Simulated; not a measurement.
# Cd, PBE: a self-consistent calculation at fixed positions

Program: an electronic-structure code (development build), plane waves with its own PAW datasets. The system is an isolated atom, molecule or cluster in a periodic box.

## Input

Lengths are in Å, energies in eV and positions fractional. Keys for the starting density, mixing and convergence are left out.

```yaml
crystal:
  lattice:
    - [7.374017, 0.0, 0.0]
    - [0.0, 7.20023, 0.0]
    - [0.0, 0.0, 7.376994]
  atoms:
    - { symbol: Cd, position: [0.063458, 0.084107, 0.597068] }
kpoints:
  mp_grid: { grid: [1, 1, 1], shift: [0.0, 0.0, 0.0] }
magnetization:
  spin_polarized: false
scf:
  occupations: { method: fermi_dirac }
  lower_state_search: "off"
hamiltonian:
  pseudopotentials: { kind: paw }
  xc: pbe
basis:
  ecutwfc: 420
```

## Result

- Free energy: -8253.7942 eV per cell, -8253.7942 eV per atom (its zero depends on the PAW datasets)
- Energy extrapolated to zero smearing: -8253.7942 eV per cell
- Valence electrons: 20
- k-points at the start of the run: 1
- Spin: not polarised

Electrons near each atom are the smooth valence density's integral over a sphere (radii in Å: Cd 1.40). The spheres may overlap, only waves up to 11 Å⁻¹ are summed, and the values aren't ionic charges.

| Atom | Electrons |
|---|---|
| Cd 1 | 18.58 |

Long-wave Fourier components of the smooth valence density, as its integral over the cell times exp(-iG·r), in electrons:

| h k l | d, Å | Re | Im |
|---|---|---|---|
| 0 0 1 | 7.377 | -15.2 | 10.6 |
| 1 0 0 | 7.374 | 17.0 | -7.18 |
| 0 1 0 | 7.200 | 15.9 | -9.29 |
| 1 0 1 | 5.215 | -9.19 | 14.6 |
| 1 0 -1 | 5.215 | -16.9 | -3.61 |
| 0 1 1 | 5.153 | -7.20 | 15.6 |
| 0 1 -1 | 5.153 | -17.1 | -1.40 |
| 1 1 0 | 5.152 | 10.3 | -13.7 |
| 1 -1 0 | 5.152 | 17.0 | 2.22 |
| 1 1 1 | 4.224 | -0.54 | 16.1 |
| 1 1 -1 | 4.224 | -15.3 | 5.02 |
| 1 -1 1 | 4.224 | -14.3 | 7.43 |
| 1 -1 -1 | 4.224 | -11.9 | -10.8 |
| 0 0 2 | 3.688 | 5.22 | -14.3 |

This state isn't known to be the ground state.
